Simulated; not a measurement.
# PtF6Zn, r2SCAN: a self-consistent calculation at fixed positions

Program: an electronic-structure code (development build), plane waves with its own PAW datasets. The cell is strained, with displaced atoms. It was generated, and needn't be a real material.

## Input

Lengths are in Å, energies in eV and positions fractional. Keys for the starting density, mixing and convergence are left out.

```yaml
crystal:
  lattice:
    - [2.595555, 4.381175, -0.042252]
    - [-2.43894, 4.290753, -0.119187]
    - [0.018963, -2.976862, 4.72571]
  atoms:
    - { symbol: Pt, position: [0.992147, 0.053723, 0.012972] }
    - { symbol: F, position: [0.271458, 0.651246, 0.770627] }
    - { symbol: F, position: [0.903471, 0.273913, 0.766968] }
    - { symbol: F, position: [0.661597, 0.856881, 0.755071] }
    - { symbol: F, position: [0.758947, 0.366087, 0.236132] }
    - { symbol: F, position: [0.179259, 0.719859, 0.273652] }
    - { symbol: F, position: [0.383047, 0.106809, 0.250866] }
    - { symbol: Zn, position: [0.466977, 0.527796, 0.494675] }
kpoints:
  mp_grid: { grid: [4, 5, 4], shift: [0.5, 0.0, 0.5] }
magnetization:
  spin_polarized: false
scf:
  occupations: { method: fermi_dirac, width: 0.0105 }
  lower_state_search: "off"
hamiltonian:
  pseudopotentials: { kind: paw }
  xc: r2scan
basis:
  ecutwfc: 500
```

## Result

- Free energy: -20716.6289 eV per cell, -2589.5786 eV per atom (its zero depends on the PAW datasets)
- Energy extrapolated to zero smearing: -20716.6289 eV per cell
- Valence electrons: 72
- k-points at the start of the run: 40
- Spin: not polarised

Electrons near each atom are the smooth valence density's integral over a sphere (radii in Å: Pt 1.40, F 0.96, Zn 1.40). The spheres may overlap, only waves up to 11 Å⁻¹ are summed, and the values aren't ionic charges.

| Atom | Electrons |
|---|---|
| Pt 1 | 17.72 |
| F 2 | 6.75 |
| F 3 | 6.72 |
| F 4 | 6.77 |
| F 5 | 6.89 |
| F 6 | 6.84 |
| F 7 | 6.79 |
| Zn 8 | 12.68 |

Long-wave Fourier components of the smooth valence density, as the integral over the cell of the density times exp(-iG·r), in electrons:

| h k l | d, Å | Re | Im |
|---|---|---|---|
| 0 0 1 | 4.668 | 5.30 | -1.42 |
| 1 0 0 | 4.226 | 3.28 | -2.32 |
| 1 1 -1 | 4.183 | 3.06 | -2.69 |
| 0 1 0 | 4.044 | 1.80 | -1.16 |
| 0 1 -1 | 3.729 | 26.3 | -5.95 |
| 1 0 -1 | 3.724 | 27.2 | 1.85 |
| 1 1 0 | 3.623 | 25.7 | -6.02 |
| 1 1 -2 | 2.775 | 15.0 | -0.81 |
| 1 0 1 | 2.756 | 12.3 | 4.74 |
| 0 1 1 | 2.652 | 10.6 | -6.02 |
| 2 1 -1 | 2.545 | 0.87 | 3.14 |
| 1 -1 0 | 2.515 | 0.61 | 8.62 |
| 1 2 -1 | 2.465 | 5.34 | -6.33 |
| 0 1 -2 | 2.394 | 3.98 | -0.23 |

This state isn't known to be the ground state.
